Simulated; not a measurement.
# Se6In4, PBE with spin-orbit coupling: a self-consistent calculation at fixed positions

Program: an electronic-structure code (development build), plane waves with its own PAW datasets. The cell is a known structure type with other elements put in, then strained and with its atoms displaced. It was generated, and needn't be a real material.

## Input

Lengths are in Å, energies in eV and positions fractional. Keys for the starting density, mixing and convergence are left out.

```yaml
crystal:
  lattice:
    - [-0.06817, 7.216936, -0.002327]
    - [6.158729, -3.667623, 0.032175]
    - [3.932026, -0.036131, -6.583589]
  atoms:
    - { symbol: Se, position: [0.739969, 0.316935, 0.982358] }
    - { symbol: Se, position: [0.587053, 0.32872, 0.510937] }
    - { symbol: Se, position: [0.08978, 0.022474, 0.973731] }
    - { symbol: Se, position: [0.877929, 0.988034, 0.494064] }
    - { symbol: Se, position: [0.427311, 0.655175, 0.02155] }
    - { symbol: Se, position: [0.255887, 0.681665, 0.512095] }
    - { symbol: In, position: [0.470763, 0.072482, 0.877877] }
    - { symbol: In, position: [0.604488, 0.078689, 0.358099] }
    - { symbol: In, position: [0.070019, 0.39442, 0.897368] }
    - { symbol: In, position: [0.269058, 0.37872, 0.355604] }
kpoints:
  mp_grid: { grid: [3, 4, 3], shift: [0.5, 0.0, 0.5] }
magnetization:
  noncollinear: true
  spin_orbit: true
scf:
  occupations: { method: gaussian, width: 0.0161 }
hamiltonian:
  pseudopotentials: { kind: paw_fr }
  xc: pbe
basis:
  ecutwfc: 420
```

## Result

- Free energy: -55215.1651 eV per cell, -5521.5165 eV per atom (its zero depends on the PAW datasets)
- Energy extrapolated to zero smearing: -55215.1651 eV per cell
- Valence electrons: 148
- k-points at the start of the run: 19
- Spin: spinor wavefunctions, with every site's spin moment under 0.01 μB

Electrons near each atom are the smooth valence density's integral over a sphere (radii in Å: Se 1.40, In 1.40). The spheres may overlap, only waves up to 11 Å⁻¹ are summed, and the values aren't ionic charges.

| Atom | Electrons |
|---|---|
| Se 1 | 15.61 |
| Se 2 | 15.12 |
| Se 3 | 14.99 |
| Se 4 | 15.08 |
| Se 5 | 15.27 |
| Se 6 | 15.18 |
| In 7 | 11.78 |
| In 8 | 11.75 |
| In 9 | 11.77 |
| In 10 | 11.65 |

Long-wave Fourier components of the smooth valence density, as its integral over the cell times exp(-iG·r), in electrons:

| h k l | d, Å | Re | Im |
|---|---|---|---|
| 0 0 1 | 6.603 | 2.61 | 0.58 |
| 1 -1 0 | 6.002 | -15.9 | 14.9 |
| 1 0 0 | 5.910 | -14.6 | -7.44 |
| 0 1 1 | 5.803 | -1.51 | -3.98 |
| 0 1 0 | 5.274 | 4.81 | -24.8 |
| 1 -1 -1 | 5.262 | -13.1 | 5.91 |
| 1 0 1 | 5.202 | 7.42 | 2.89 |
| 1 -1 1 | 3.914 | 5.56 | -8.41 |
| 1 0 -1 | 3.887 | 5.39 | -11.7 |
| 0 1 2 | 3.799 | 24.8 | 9.02 |
| 2 -1 0 | 3.608 | 47.2 | 2.01 |
| 1 -2 -1 | 3.582 | -2.39 | -61.6 |
| 1 1 1 | 3.524 | 5.36 | -47.7 |
| 0 1 -1 | 3.369 | -2.69 | -5.93 |

This state isn't known to be the ground state.
